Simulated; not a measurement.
# PbI2, r2SCAN: a self-consistent calculation at fixed positions

Program: an electronic-structure code (development build), plane waves with its own PAW datasets. The cell matches entry 9009114 of the Crystallography Open Database, at 1.040 times its volume per atom.

## Input

Lengths are in Å, energies in eV and positions fractional. Keys for the starting density, mixing and convergence are left out.

```yaml
crystal:
  lattice:
    - [4.61535467, 0.0, 0.0]
    - [-2.30767733, 3.99701873, 0.0]
    - [0.0, 0.0, 7.06944666]
  atoms:
    - { symbol: Pb, position: [0.0, 0.0, 0.0], spin: 0.3333 }
    - { symbol: I, position: [0.33333, 0.66667, 0.265], spin: 0.3333 }
    - { symbol: I, position: [0.66667, 0.33333, 0.735], spin: 0.3333 }
kpoints:
  mp_grid: { grid: [5, 5, 3], shift: [0.0, 0.0, 0.0] }
magnetization:
  spin_polarized: true
scf:
  occupations: { method: fermi_dirac, width: 0.0372 }
hamiltonian:
  pseudopotentials: { kind: paw }
  xc: r2scan
basis:
  ecutwfc: 500
total_charge: 1.0
```

## Result

- Free energy: -26983.3037 eV per cell, -8994.4346 eV per atom (its zero depends on the PAW datasets)
- Energy extrapolated to zero smearing: -26983.2917 eV per cell
- Valence electrons: 47
- k-points at the start of the run: 12
- Spin: collinear, with every site's spin moment under 0.01 μB

Electrons near each atom are the smooth valence density's integral over a sphere (radii in Å: Pb 1.40, I 1.40). The spheres may overlap, only waves up to 11 Å⁻¹ are summed, and the values aren't ionic charges.

| Atom | Electrons |
|---|---|
| Pb 1 | 11.67 |
| I 2 | 14.88 |
| I 3 | 14.88 |

Long-wave Fourier components of the smooth valence density, as its integral over the cell times exp(-iG·r), in electrons:

| h k l | d, Å | Re | Im |
|---|---|---|---|
| 0 0 1 | 7.069 | 9.15 | 0.00 |
| 0 1 0 | 3.997 | -2.96 | 0.00 |
| 1 0 0 | 3.997 | -2.96 | 0.00 |
| 1 -1 0 | 3.997 | -2.96 | 0.00 |
| 0 0 2 | 3.535 | -13.8 | 0.00 |
| 0 1 1 | 3.479 | 28.9 | 0.00 |
| 0 1 -1 | 3.479 | -9.97 | 0.00 |
| 1 -1 1 | 3.479 | 28.9 | 0.00 |
| 1 -1 -1 | 3.479 | -9.97 | 0.00 |
| 1 0 1 | 3.479 | -9.97 | 0.00 |
| 1 0 -1 | 3.479 | 28.9 | 0.00 |
| 0 1 2 | 2.648 | 12.5 | 0.00 |
| 0 1 -2 | 2.648 | 18.1 | 0.00 |
| 1 -1 2 | 2.648 | 12.5 | 0.00 |

This state isn't known to be the ground state.
